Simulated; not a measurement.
# TlAlF4, HSE06: a self-consistent calculation at fixed positions

Program: an electronic-structure code (development build), plane waves with its own PAW datasets. The cell matches entry 1000222 of the Crystallography Open Database, at 1.005 times its volume per atom.

## Input

Lengths are in Å, energies in eV and positions fractional. Keys for the starting density, mixing and convergence are left out.

```yaml
crystal:
  lattice:
    - [3.65559764, 0.0, 0.0]
    - [0.0, 3.65559764, 0.0]
    - [0.0, 0.0, 6.42494425]
  atoms:
    - { symbol: Tl, position: [0.5, 0.5, 0.5] }
    - { symbol: Al, position: [0.0, 0.0, 0.0] }
    - { symbol: F, position: [0.5, 0.0, 0.0] }
    - { symbol: F, position: [0.0, 0.5, 0.0] }
    - { symbol: F, position: [0.0, 0.0, 0.2737] }
    - { symbol: F, position: [0.0, 0.0, 0.7263] }
kpoints:
  mp_grid: { grid: [2, 2, 1], shift: [0, 0, 0] }
magnetization:
  spin_polarized: false
scf:
  occupations: { method: fermi_dirac }
hamiltonian:
  pseudopotentials: { kind: paw }
  xc: hse06
basis:
  ecutwfc: 420
```

## Result

The hybrid ran on the mesh above. Its free energy and density were then corrected to a 5×5×3 mesh, by adding the change that a PBE run showed between the two meshes.

- Free energy: -15225.1970 eV per cell, -2537.5328 eV per atom (its zero depends on the PAW datasets)
- Valence electrons: 44
- k-points at the start of the run: 3
- Spin: not polarised

Electrons near each atom are the smooth valence density's integral over a sphere (radii in Å: Tl 1.40, Al 1.40, F 0.96). The spheres may overlap, only waves up to 11 Å⁻¹ are summed, and the values aren't ionic charges.

| Atom | Electrons |
|---|---|
| Tl 1 | 11.08 |
| Al 2 | 4.72 |
| F 3 | 6.85 |
| F 4 | 6.85 |
| F 5 | 6.79 |
| F 6 | 6.79 |

Long-wave Fourier components of the smooth valence density, as its integral over the cell times exp(-iG·r), in electrons:

| h k l | d, Å | Re | Im |
|---|---|---|---|
| 0 0 1 | 6.425 | 2.36 | 0.00 |
| 0 1 0 | 3.656 | 4.60 | 0.00 |
| 1 0 0 | 3.656 | 4.60 | 0.00 |
| 0 0 2 | 3.212 | 8.34 | 0.00 |
| 0 1 1 | 3.177 | 6.11 | 0.00 |
| 0 1 -1 | 3.177 | 6.11 | 0.00 |
| 1 0 1 | 3.177 | 6.11 | 0.00 |
| 1 0 -1 | 3.177 | 6.11 | 0.00 |
| 1 1 0 | 2.585 | 6.03 | 0.00 |
| 1 -1 0 | 2.585 | 6.03 | 0.00 |
| 0 1 2 | 2.413 | -14.5 | 0.00 |
| 0 1 -2 | 2.413 | -14.5 | 0.00 |
| 1 0 2 | 2.413 | -14.5 | 0.00 |
| 1 0 -2 | 2.413 | -14.5 | 0.00 |

This state isn't known to be the ground state.
